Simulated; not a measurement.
# Ag6Sn2, a composed functional: a self-consistent calculation at fixed positions

Program: an electronic-structure code (development build), plane waves with its own PAW datasets. The cell is disordered. It was generated, and needn't be a real material.

## Input

Lengths are in Å, energies in eV and positions fractional. Keys for the starting density, mixing and convergence are left out.

```yaml
crystal:
  lattice:
    - [6.095189, 0.814237, -0.753508]
    - [0.204523, 5.39673, -0.286396]
    - [0.154561, -1.333829, 4.867659]
  atoms:
    - { symbol: Ag, position: [0.944258, 0.789065, 0.790386] }
    - { symbol: Ag, position: [0.252022, 0.730131, 0.219047] }
    - { symbol: Ag, position: [0.497164, 0.771814, 0.722212] }
    - { symbol: Ag, position: [0.081439, 0.263694, 0.094008] }
    - { symbol: Ag, position: [0.411746, 0.308213, 0.782262] }
    - { symbol: Ag, position: [0.703015, 0.62576, 0.184762] }
    - { symbol: Sn, position: [0.514891, 0.132311, 0.238651] }
    - { symbol: Sn, position: [0.857587, 0.283216, 0.599762] }
kpoints:
  mp_grid: { grid: [3, 4, 4], shift: [0.5, 0.5, 0.5] }
magnetization:
  spin_polarized: false
scf:
  occupations: { method: fermi_dirac }
  lower_state_search: "off"
hamiltonian:
  pseudopotentials: { kind: paw }
  xc: { exchange: slater, correlation: lda }
basis:
  ecutwfc: 420
```

## Result

- Free energy: -56506.2863 eV per cell, -7063.2858 eV per atom (its zero depends on the PAW datasets)
- Energy extrapolated to zero smearing: -56506.2463 eV per cell
- Valence electrons: 142
- k-points at the start of the run: 24
- Spin: not polarised

Electrons near each atom are the smooth valence density's integral over a sphere (radii in Å: Ag 1.40, Sn 1.40). The spheres may overlap, only waves up to 11 Å⁻¹ are summed, and the values aren't ionic charges.

| Atom | Electrons |
|---|---|
| Ag 1 | 18.06 |
| Ag 2 | 18.08 |
| Ag 3 | 18.15 |
| Ag 4 | 18.16 |
| Ag 5 | 18.19 |
| Ag 6 | 18.13 |
| Sn 7 | 12.44 |
| Sn 8 | 12.31 |

Long-wave Fourier components of the smooth valence density, as its integral over the cell times exp(-iG·r), in electrons:

| h k l | d, Å | Re | Im |
|---|---|---|---|
| 1 0 0 | 6.084 | -10.2 | -2.06 |
| 0 1 0 | 5.081 | -9.26 | 8.94 |
| 0 0 1 | 4.783 | 19.1 | 3.11 |
| 1 1 0 | 4.212 | -6.61 | -9.02 |
| 0 1 -1 | 4.158 | -3.41 | -4.07 |
| 1 0 -1 | 3.898 | 12.9 | -6.61 |
| 1 1 -1 | 3.765 | 5.71 | 0.59 |
| 1 -1 0 | 3.649 | 6.08 | -0.14 |
| 1 0 1 | 3.635 | 0.62 | -12.3 |
| 1 -1 1 | 3.176 | 17.0 | 14.0 |
| 0 1 1 | 3.056 | -3.91 | 4.27 |
| 2 0 0 | 3.042 | 17.8 | 8.89 |
| 2 1 0 | 2.795 | 17.8 | -12.2 |
| 1 1 1 | 2.777 | -25.7 | 0.34 |

This state isn't known to be the ground state.
